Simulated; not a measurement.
# C4O4, r2SCAN: a self-consistent calculation at fixed positions

Program: an electronic-structure code (development build), plane waves with its own PAW datasets. The cell is strained, with displaced atoms. It was generated, and needn't be a real material.

## Input

Lengths are in Å, energies in eV and positions fractional. Keys for the starting density, mixing and convergence are left out.

```yaml
crystal:
  lattice:
    - [5.67843873, -0.00410279, 0.01193705]
    - [-0.00410279, 5.62403764, -0.00022067]
    - [0.01193705, -0.00022067, 5.64938926]
  atoms:
    - { symbol: C, position: [0.95523686, 0.94911007, 0.94576176] }
    - { symbol: C, position: [0.52992626, 0.04197815, 0.46405569] }
    - { symbol: C, position: [0.45426511, 0.5395093, 0.02880988] }
    - { symbol: C, position: [0.05724573, 0.45337775, 0.54048646] }
    - { symbol: O, position: [0.05936109, 0.06205095, 0.06771447] }
    - { symbol: O, position: [0.4468336, 0.93195602, 0.58610232] }
    - { symbol: O, position: [0.56460493, 0.45146051, 0.92728961] }
    - { symbol: O, position: [0.91197999, 0.58072322, 0.42735697] }
kpoints:
  mp_grid: { grid: [3, 3, 3], shift: [0.0, 0.0, 0.5] }
magnetization:
  spin_polarized: false
scf:
  occupations: { method: fermi_dirac }
  lower_state_search: "off"
hamiltonian:
  pseudopotentials: { kind: paw }
  xc: r2scan
basis:
  ecutwfc: 500
```

## Result

- Free energy: -3270.1817 eV per cell, -408.7727 eV per atom (its zero depends on the PAW datasets)
- Energy extrapolated to zero smearing: -3270.1817 eV per cell
- Valence electrons: 40
- k-points at the start of the run: 14
- Spin: not polarised

Electrons near each atom are the smooth valence density's integral over a sphere (radii in Å: C 1.06, O 0.95). The spheres may overlap, only waves up to 11 Å⁻¹ are summed, and the values aren't ionic charges.

| Atom | Electrons |
|---|---|
| C 1 | 4.86 |
| C 2 | 5.29 |
| C 3 | 5.66 |
| C 4 | 4.01 |
| O 5 | 6.05 |
| O 6 | 6.21 |
| O 7 | 6.34 |
| O 8 | 5.76 |

Long-wave Fourier components of the smooth valence density, as its integral over the cell times exp(-iG·r), in electrons:

| h k l | d, Å | Re | Im |
|---|---|---|---|
| 1 0 0 | 5.678 | -0.68 | 0.69 |
| 0 0 1 | 5.649 | 0.28 | 1.07 |
| 0 1 0 | 5.624 | -0.01 | 1.28 |
| 1 0 1 | 4.013 | 0.72 | -5.99 |
| 1 -1 0 | 3.999 | 1.60 | -4.19 |
| 1 0 -1 | 3.997 | 0.12 | 4.91 |
| 1 1 0 | 3.993 | -0.15 | -4.36 |
| 0 1 -1 | 3.986 | -0.07 | -4.28 |
| 0 1 1 | 3.986 | -0.67 | -3.51 |
| 1 -1 1 | 3.268 | 20.6 | -0.42 |
| 1 1 1 | 3.265 | 22.6 | 0.69 |
| 1 -1 -1 | 3.259 | 22.0 | 1.65 |
| 1 1 -1 | 3.256 | 22.1 | -1.17 |
| 2 0 0 | 2.839 | 17.8 | 0.62 |

This state isn't known to be the ground state.
